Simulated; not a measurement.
# Al4Tb2Ru2Ni, PBE +U: a self-consistent calculation at fixed positions

Program: an electronic-structure code (development build), plane waves with its own PAW datasets. The cell is a known structure type with other elements put in, then strained and with its atoms displaced. It was generated, and needn't be a real material.

## Input

Lengths are in Å, energies in eV and positions fractional. Keys for the starting density, mixing and convergence are left out.

```yaml
crystal:
  lattice:
    - [0.024193, 4.054393, -0.041128]
    - [4.145238, 0.024193, -0.020043]
    - [2.1316, 2.135501, -9.614743]
  atoms:
    - { symbol: Al, position: [0.085912, 0.549843, 0.85968] }
    - { symbol: Al, position: [0.57857, 0.054434, 0.856462] }
    - { symbol: Al, position: [0.935791, 0.425318, 0.128194] }
    - { symbol: Al, position: [0.422464, 0.870926, 0.147025] }
    - { symbol: Tb, position: [0.260335, 0.219573, 0.61237] }
    - { symbol: Tb, position: [0.822951, 0.802218, 0.369122] }
    - { symbol: Ru, position: [0.329322, 0.277118, 0.337482] }
    - { symbol: Ru, position: [0.63192, 0.663999, 0.671584] }
    - { symbol: Ni, position: [0.977398, 0.003891, 0.016358] }
kpoints:
  mp_grid: { grid: [5, 5, 2], shift: [0.0, 0.0, 0.0] }
magnetization:
  spin_polarized: true
scf:
  occupations: { method: fermi_dirac }
hamiltonian:
  pseudopotentials: { kind: paw }
  xc: pbe
  hubbard:
    projectors: atomic
    sites:
      - { species: Ni, l: d, u_eff: 4.98 }
      - { species: Ru, l: d, u_eff: 3.79 }
      - { species: Tb, l: f, u_eff: 3.78 }
basis:
  ecutwfc: 420
```

## Result

- Free energy: -39630.9884 eV per cell, -4403.4432 eV per atom (its zero depends on the PAW datasets)
- Energy extrapolated to zero smearing: -39630.9123 eV per cell
- Valence electrons: 100
- k-points at the start of the run: 26
- Spin: collinear
- Total spin moment of the cell: about 12.3 μB

Electrons near each atom are the smooth valence density's integral over a sphere (radii in Å: Al 1.40, Tb 1.40, Ru 1.40, Ni 1.38). The spheres may overlap, only waves up to 11 Å⁻¹ are summed, and the values aren't ionic charges. The spin moments are the program's own, from other spheres that don't overlap.

| Atom | Electrons | Spin moment, μB |
|---|---|---|
| Al 1 | 2.24 | 0.00 |
| Al 2 | 2.17 | 0.00 |
| Al 3 | 2.32 | 0.00 |
| Al 4 | 2.30 | 0.00 |
| Tb 5 | 16.90 | 6.02 |
| Tb 6 | 16.86 | 6.04 |
| Ru 7 | 15.36 | -0.07 |
| Ru 8 | 15.39 | -0.04 |
| Ni 9 | 18.18 | 0.01 |

Long-wave Fourier components of the smooth valence density, as its integral over the cell times exp(-iG·r), in electrons:

| h k l | d, Å | Re | Im |
|---|---|---|---|
| 0 0 1 | 9.582 | -16.9 | -2.77 |
| 0 0 2 | 4.791 | 2.55 | -2.41 |
| 0 1 1 | 4.059 | 13.5 | -4.31 |
| 0 1 0 | 4.043 | 14.0 | -2.14 |
| 1 0 1 | 3.982 | 20.0 | -3.39 |
| 1 0 0 | 3.950 | 6.51 | -1.08 |
| 0 1 2 | 3.492 | 11.6 | -1.75 |
| 0 1 -1 | 3.462 | 13.8 | 8.54 |
| 1 0 2 | 3.454 | 12.2 | 4.11 |
| 1 0 -1 | 3.392 | 16.0 | 13.3 |
| 0 0 3 | 3.194 | 47.6 | -3.42 |
| 1 1 1 | 2.915 | 50.6 | -0.55 |
| 1 -1 0 | 2.881 | 51.4 | -2.81 |
| 0 1 3 | 2.828 | 25.8 | -2.93 |

This state isn't known to be the ground state. An open f shell has many self-consistent states, and a run often ends in a higher one.
